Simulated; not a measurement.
# SiF3, r2SCAN0: a self-consistent calculation at fixed positions

Program: an electronic-structure code (development build), plane waves with its own PAW datasets. The cell is a known structure type with other elements put in, at an estimated volume. It was generated, and needn't be a real material.

## Input

Lengths are in Å, energies in eV and positions fractional. Keys for the starting density, mixing and convergence are left out.

```yaml
crystal:
  lattice:
    - [3.872234, 0.0, 0.0]
    - [0.0, 3.872234, 0.0]
    - [0.0, 0.0, 3.872234]
  atoms:
    - { symbol: Si, position: [0.0, 0.0, 0.0] }
    - { symbol: F, position: [0.5, 0.0, 0.0] }
    - { symbol: F, position: [0.0, 0.5, 0.0] }
    - { symbol: F, position: [0.0, 0.0, 0.5] }
kpoints:
  mp_grid: { grid: [3, 3, 3], shift: [0, 0, 0] }
magnetization:
  spin_polarized: false
scf:
  occupations: { method: fermi_dirac }
hamiltonian:
  pseudopotentials: { kind: paw }
  xc: r2scan0
basis:
  ecutwfc: 500
```

## Result

The hybrid ran on the mesh above. Its free energy and density were then corrected to a 5×5×5 mesh, by adding the change that an r2SCAN run showed between the two meshes.

- Free energy: -3067.1297 eV per cell, -766.7824 eV per atom (its zero depends on the PAW datasets)
- Valence electrons: 25
- k-points at the start of the run: 4
- Spin: not polarised

Electrons near each atom are the smooth valence density's integral over a sphere (radii in Å: Si 1.40, F 0.96). The spheres may overlap, only waves up to 11 Å⁻¹ are summed, and the values aren't ionic charges.

| Atom | Electrons |
|---|---|
| Si 1 | 3.87 |
| F 2 | 6.77 |
| F 3 | 6.77 |
| F 4 | 6.77 |

Long-wave Fourier components of the smooth valence density, as its integral over the cell times exp(-iG·r), in electrons:

| h k l | d, Å | Re | Im |
|---|---|---|---|
| 0 0 1 | 3.872 | 7.52 | 0.00 |
| 0 1 0 | 3.872 | 7.52 | 0.00 |
| 1 0 0 | 3.872 | 7.52 | 0.00 |
| 0 1 1 | 2.738 | -4.62 | 0.00 |
| 0 1 -1 | 2.738 | -4.62 | 0.00 |
| 1 0 1 | 2.738 | -4.62 | 0.00 |
| 1 0 -1 | 2.738 | -4.62 | 0.00 |
| 1 1 0 | 2.738 | -4.62 | 0.00 |
| 1 -1 0 | 2.738 | -4.62 | 0.00 |
| 1 1 1 | 2.236 | -13.2 | 0.00 |
| 1 1 -1 | 2.236 | -13.2 | 0.00 |
| 1 -1 1 | 2.236 | -13.2 | 0.00 |
| 1 -1 -1 | 2.236 | -13.2 | 0.00 |
| 0 0 2 | 1.936 | 11.6 | 0.00 |

This state isn't known to be the ground state.
